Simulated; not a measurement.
# Li16, PBE: a self-consistent calculation at fixed positions

Program: an electronic-structure code (development build), plane waves with its own PAW datasets. The cell is a slab in vacuum. It was generated, and needn't be a real material.

## Input

Lengths are in Å, energies in eV and positions fractional. Keys for the starting density, mixing and convergence are left out.

```yaml
crystal:
  lattice:
    - [7.307094, 0.0, 0.0]
    - [0.044383, -4.092792, 0.0]
    - [0.0, 0.0, 18.543857]
  atoms:
    - { symbol: Li, position: [0.257078, 0.779603, 0.165028] }
    - { symbol: Li, position: [0.218267, 0.331837, 0.351516] }
    - { symbol: Li, position: [0.789905, 0.75965, 0.039167] }
    - { symbol: Li, position: [0.759579, 0.352416, 0.228995] }
    - { symbol: Li, position: [0.228083, 0.245648, 0.115569] }
    - { symbol: Li, position: [0.249011, 0.800145, 0.296754] }
    - { symbol: Li, position: [0.72834, 0.23044, 0.10229] }
    - { symbol: Li, position: [0.709193, 0.807204, 0.300701] }
    - { symbol: Li, position: [0.561516, 0.786466, 0.182898] }
    - { symbol: Li, position: [0.570944, 0.31088, 0.362706] }
    - { symbol: Li, position: [0.092714, 0.739882, 0.04743] }
    - { symbol: Li, position: [0.081875, 0.23995, 0.226497] }
    - { symbol: Li, position: [0.951492, 0.803411, 0.153508] }
    - { symbol: Li, position: [0.911842, 0.324566, 0.376263] }
    - { symbol: Li, position: [0.435286, 0.741187, 0.04247] }
    - { symbol: Li, position: [0.396672, 0.242304, 0.227489] }
kpoints:
  mp_grid: { grid: [3, 5, 1], shift: [0.5, 0.0, 0.0] }
magnetization:
  spin_polarized: false
scf:
  occupations: { method: fermi_dirac }
  lower_state_search: "off"
hamiltonian:
  pseudopotentials: { kind: paw }
  xc: pbe
basis:
  ecutwfc: 420
```

## Result

- Free energy: -3266.8902 eV per cell, -204.1806 eV per atom (its zero depends on the PAW datasets)
- Energy extrapolated to zero smearing: -3266.7594 eV per cell
- Valence electrons: 48
- k-points at the start of the run: 8
- Spin: not polarised

Electrons near each atom are the smooth valence density's integral over a sphere (radii in Å: Li 1.40). The spheres may overlap, only waves up to 11 Å⁻¹ are summed, and the values aren't ionic charges.

| Atom | Electrons |
|---|---|
| Li 1 | 3.04 |
| Li 2 | 2.65 |
| Li 3 | 2.62 |
| Li 4 | 2.77 |
| Li 5 | 2.85 |
| Li 6 | 2.75 |
| Li 7 | 2.69 |
| Li 8 | 2.67 |
| Li 9 | 2.80 |
| Li 10 | 2.56 |
| Li 11 | 2.69 |
| Li 12 | 2.86 |
| Li 13 | 2.85 |
| Li 14 | 2.50 |
| Li 15 | 2.54 |
| Li 16 | 2.91 |

Long-wave Fourier components of the smooth valence density, as its integral over the cell times exp(-iG·r), in electrons:

| h k l | d, Å | Re | Im |
|---|---|---|---|
| 0 0 1 | 18.544 | 11.2 | -34.8 |
| 0 0 2 | 9.272 | -9.92 | -7.97 |
| 1 0 0 | 7.307 | 0.47 | -1.29 |
| 1 0 1 | 6.798 | -0.91 | -0.37 |
| 1 0 -1 | 6.798 | 2.32 | -0.70 |
| 0 0 3 | 6.181 | 2.47 | -3.80 |
| 1 0 2 | 5.739 | 0.14 | 0.95 |
| 1 0 -2 | 5.739 | 2.70 | 2.67 |
| 1 0 3 | 4.719 | 0.44 | -0.67 |
| 1 0 -3 | 4.719 | -1.47 | 3.51 |
| 0 0 4 | 4.636 | -3.36 | -4.99 |
| 0 1 0 | 4.093 | -0.42 | 0.63 |
| 0 1 1 | 3.997 | 0.28 | 7.33 |
| 0 1 -1 | 3.997 | 4.05 | 6.99 |

This state isn't known to be the ground state.
